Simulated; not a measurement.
# Li4H4Rh, r2SCAN: a self-consistent calculation at fixed positions

Program: an electronic-structure code (development build), plane waves with its own PAW datasets. The cell is a slab in vacuum. It was generated, and needn't be a real material.

## Input

Lengths are in Å, energies in eV and positions fractional. Keys for the starting density, mixing and convergence are left out.

```yaml
crystal:
  lattice:
    - [4.958044, 0.0, 0.0]
    - [0.850824, -4.89304, 0.0]
    - [0.0, 0.0, 13.339072]
  atoms:
    - { symbol: Li, position: [0.733486, 0.335078, 0.11959] }
    - { symbol: Li, position: [0.203841, 0.410906, 0.021998] }
    - { symbol: Li, position: [0.478132, 0.901821, 0.071287] }
    - { symbol: Li, position: [0.034833, 0.790084, 0.160785] }
    - { symbol: H, position: [0.601286, 0.023238, 0.208187] }
    - { symbol: H, position: [0.822123, 0.701048, 0.046577] }
    - { symbol: H, position: [0.912901, 0.504254, 0.24147] }
    - { symbol: H, position: [0.401042, 0.51888, 0.142074] }
    - { symbol: Rh, position: [0.264376, 0.261647, 0.228477] }
kpoints:
  mp_grid: { grid: [4, 4, 1], shift: [0.0, 0.5, 0.0] }
magnetization:
  spin_polarized: false
scf:
  occupations: { method: fermi_dirac }
  lower_state_search: "off"
hamiltonian:
  pseudopotentials: { kind: paw }
  xc: r2scan
basis:
  ecutwfc: 500
```

## Result

- Free energy: -7298.2856 eV per cell, -810.9206 eV per atom (its zero depends on the PAW datasets)
- Energy extrapolated to zero smearing: -7298.2264 eV per cell
- Valence electrons: 33
- k-points at the start of the run: 8
- Spin: not polarised

Electrons near each atom are the smooth valence density's integral over a sphere (radii in Å: Li 1.40, H 0.66, Rh 1.40). The spheres may overlap, only waves up to 11 Å⁻¹ are summed, and the values aren't ionic charges.

| Atom | Electrons |
|---|---|
| Li 1 | 2.71 |
| Li 2 | 2.49 |
| Li 3 | 2.65 |
| Li 4 | 2.68 |
| H 5 | 0.62 |
| H 6 | 0.63 |
| H 7 | 0.61 |
| H 8 | 0.64 |
| Rh 9 | 15.98 |

Long-wave Fourier components of the smooth valence density, as its integral over the cell times exp(-iG·r), in electrons:

| h k l | d, Å | Re | Im |
|---|---|---|---|
| 0 0 1 | 13.339 | 13.1 | -25.6 |
| 0 0 2 | 6.670 | -13.0 | -14.0 |
| 0 1 0 | 4.893 | -2.92 | -12.7 |
| 1 0 0 | 4.885 | -1.05 | -13.3 |
| 0 1 1 | 4.594 | -14.0 | 0.49 |
| 0 1 -1 | 4.594 | 11.0 | -2.85 |
| 1 0 1 | 4.587 | -12.8 | -1.46 |
| 1 0 -1 | 4.587 | 11.5 | -3.02 |
| 0 0 3 | 4.446 | -7.75 | 7.67 |
| 0 1 2 | 3.945 | -2.39 | 12.6 |
| 0 1 -2 | 3.945 | 2.57 | 11.3 |
| 1 0 2 | 3.941 | -2.66 | 11.3 |
| 1 0 -2 | 3.941 | 2.51 | 9.63 |
| 1 1 0 | 3.797 | -14.2 | 3.57 |

This state isn't known to be the ground state.
